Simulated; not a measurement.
# Lu, PBE: a self-consistent calculation at fixed positions

Program: an electronic-structure code (development build), plane waves with its own PAW datasets. The system is an isolated atom, molecule or cluster in a periodic box.

## Input

Lengths are in Å, energies in eV and positions fractional. Keys for the starting density, mixing and convergence are left out.

```yaml
crystal:
  lattice:
    - [5.501334, 0.0, 0.0]
    - [0.0, 7.088312, 0.0]
    - [0.0, 0.0, 6.739914]
  atoms:
    - { symbol: Lu, position: [0.291016, 0.335439, 0.38007] }
kpoints:
  mp_grid: { grid: [1, 1, 1], shift: [0.0, 0.0, 0.0] }
magnetization:
  spin_polarized: false
scf:
  occupations: { method: fermi_dirac }
  lower_state_search: "off"
hamiltonian:
  pseudopotentials: { kind: paw }
  xc: pbe
basis:
  ecutwfc: 420
```

## Result

- Free energy: -14729.3596 eV per cell, -14729.3596 eV per atom (its zero depends on the PAW datasets)
- Energy extrapolated to zero smearing: -14729.2441 eV per cell
- Valence electrons: 25
- k-points at the start of the run: 1
- Spin: not polarised

Electrons near each atom are the smooth valence density's integral over a sphere (radii in Å: Lu 1.40). The spheres may overlap, only waves up to 11 Å⁻¹ are summed, and the values aren't ionic charges.

| Atom | Electrons |
|---|---|
| Lu 1 | 22.63 |

Long-wave Fourier components of the smooth valence density, as its integral over the cell times exp(-iG·r), in electrons:

| h k l | d, Å | Re | Im |
|---|---|---|---|
| 0 1 0 | 7.088 | -11.7 | -19.6 |
| 0 0 1 | 6.740 | -16.4 | -15.4 |
| 1 0 0 | 5.501 | -5.47 | -20.7 |
| 0 1 1 | 4.884 | -4.50 | 20.5 |
| 0 1 -1 | 4.884 | 20.1 | 5.80 |
| 1 1 0 | 4.346 | -14.1 | 14.3 |
| 1 -1 0 | 4.346 | 19.3 | 5.53 |
| 1 0 1 | 4.262 | -9.48 | 17.5 |
| 1 0 -1 | 4.262 | 16.9 | 10.6 |
| 1 1 1 | 3.652 | 18.8 | -0.77 |
| 1 1 -1 | 3.652 | 0.43 | -18.8 |
| 1 -1 1 | 3.652 | -9.63 | -16.1 |
| 1 -1 -1 | 3.652 | -16.7 | 8.58 |
| 0 2 0 | 3.544 | -8.98 | 16.5 |

This state isn't known to be the ground state.
